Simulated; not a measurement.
# DyPd3B, PBEsol: a self-consistent calculation at fixed positions

Program: an electronic-structure code (development build), plane waves with its own PAW datasets. The cell is disordered. It was generated, and needn't be a real material.

## Input

Lengths are in Å, energies in eV and positions fractional. Keys for the starting density, mixing and convergence are left out.

```yaml
crystal:
  lattice:
    - [4.496575, -0.821962, 0.213106]
    - [-0.50158, 4.487417, 0.543614]
    - [0.263357, -0.868499, 3.953105]
  atoms:
    - { symbol: Dy, position: [0.022187, 0.563677, 0.870096] }
    - { symbol: Pd, position: [0.58396, 0.54514, 0.443693] }
    - { symbol: Pd, position: [0.997355, 0.066642, 0.39259] }
    - { symbol: Pd, position: [0.506262, 0.985625, 0.159248] }
    - { symbol: B, position: [0.282728, 0.124867, 0.789292] }
kpoints:
  mp_grid: { grid: [4, 4, 5], shift: [0.0, 0.5, 0.0] }
magnetization:
  spin_polarized: false
scf:
  occupations: { method: fermi_dirac }
  lower_state_search: "off"
hamiltonian:
  pseudopotentials: { kind: paw }
  xc: pbesol
basis:
  ecutwfc: 420
```

## Result

- Free energy: -31365.9513 eV per cell, -6273.1903 eV per atom (its zero depends on the PAW datasets)
- Energy extrapolated to zero smearing: -31365.5516 eV per cell
- Valence electrons: 77
- k-points at the start of the run: 40
- Spin: not polarised

Electrons near each atom are the smooth valence density's integral over a sphere (radii in Å: Dy 1.40, Pd 1.40, B 1.15). The spheres may overlap, only waves up to 11 Å⁻¹ are summed, and the values aren't ionic charges.

| Atom | Electrons |
|---|---|
| Dy 1 | 18.06 |
| Pd 2 | 17.42 |
| Pd 3 | 17.56 |
| Pd 4 | 17.56 |
| B 5 | 2.61 |

Long-wave Fourier components of the smooth valence density, as its integral over the cell times exp(-iG·r), in electrons:

| h k l | d, Å | Re | Im |
|---|---|---|---|
| 1 0 0 | 4.359 | 2.54 | 3.94 |
| 0 1 0 | 4.357 | 0.79 | 4.15 |
| 0 0 1 | 4.003 | -5.66 | -12.4 |
| 1 -1 0 | 3.605 | -1.11 | -1.03 |
| 1 0 1 | 3.151 | 7.92 | 8.20 |
| 0 1 -1 | 3.046 | 4.40 | 24.7 |
| 1 -1 1 | 2.914 | -25.9 | -11.6 |
| 0 1 1 | 2.858 | -2.92 | -15.1 |
| 1 0 -1 | 2.781 | -2.16 | -20.6 |
| 1 1 0 | 2.735 | -4.43 | -7.12 |
| 1 -1 -1 | 2.493 | -33.7 | 5.42 |
| 1 1 1 | 2.300 | -31.2 | 5.38 |
| 1 1 -1 | 2.219 | -14.1 | 17.9 |
| 2 -1 0 | 2.201 | -0.22 | 6.74 |

This state isn't known to be the ground state.
